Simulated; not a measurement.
# ErCo2Ge2, a composed functional: a self-consistent calculation at fixed positions

Program: an electronic-structure code (development build), plane waves with its own PAW datasets. The cell is a known structure type with other elements put in, at an estimated volume. It was generated, and needn't be a real material.

## Input

Lengths are in Å, energies in eV and positions fractional. Keys for the starting density, mixing and convergence are left out.

```yaml
crystal:
  lattice:
    - [0.0, 3.957076, 0.0]
    - [3.957076, 0.0, 0.0]
    - [1.978538, 1.978538, -4.956049]
  atoms:
    - { symbol: Er, position: [0.0, 0.0, 0.0] }
    - { symbol: Co, position: [0.75, 0.25, 0.5] }
    - { symbol: Co, position: [0.25, 0.75, 0.5] }
    - { symbol: Ge, position: [0.3745, 0.3745, 0.251] }
    - { symbol: Ge, position: [0.6255, 0.6255, 0.749] }
kpoints:
  mp_grid: { grid: [5, 5, 4], shift: [0.0, 0.0, 0.0] }
magnetization:
  spin_polarized: false
scf:
  occupations: { method: methfessel_paxton, width: 0.0205 }
  lower_state_search: "off"
hamiltonian:
  pseudopotentials: { kind: paw }
  xc:
    exchange: { pbe: { weight: 1.0, kappa: 0.62, mu: 0.1309 } }
    correlation: lyp
basis:
  ecutwfc: 420
```

## Result

- Free energy: -30640.6354 eV per cell, -6128.1271 eV per atom (its zero depends on the PAW datasets)
- Energy extrapolated to zero smearing: -30640.6358 eV per cell
- Valence electrons: 84
- k-points at the start of the run: 33
- Spin: not polarised

Electrons near each atom are the smooth valence density's integral over a sphere (radii in Å: Er 1.40, Co 1.39, Ge 1.40). The spheres may overlap, only waves up to 11 Å⁻¹ are summed, and the values aren't ionic charges.

| Atom | Electrons |
|---|---|
| Er 1 | 20.09 |
| Co 2 | 16.91 |
| Co 3 | 16.91 |
| Ge 4 | 13.40 |
| Ge 5 | 13.40 |

Long-wave Fourier components of the smooth valence density, as its integral over the cell times exp(-iG·r), in electrons:

| h k l | d, Å | Re | Im |
|---|---|---|---|
| 0 0 1 | 4.956 | -12.0 | 0.00 |
| 0 1 0 | 3.675 | 1.19 | 0.00 |
| 0 1 1 | 3.675 | 1.19 | 0.00 |
| 1 0 0 | 3.675 | 1.19 | 0.00 |
| 1 0 1 | 3.675 | 1.19 | 0.00 |
| 1 1 1 | 2.798 | 8.12 | 0.00 |
| 1 -1 0 | 2.798 | 8.12 | 0.00 |
| 0 1 2 | 2.536 | 25.3 | 0.00 |
| 0 1 -1 | 2.536 | 25.3 | 0.00 |
| 1 0 2 | 2.536 | 25.3 | 0.00 |
| 1 0 -1 | 2.536 | 25.3 | 0.00 |
| 0 0 2 | 2.478 | 17.8 | 0.00 |
| 1 1 0 | 2.437 | 34.6 | 0.00 |
| 1 1 2 | 2.437 | 34.6 | 0.00 |

This state isn't known to be the ground state.
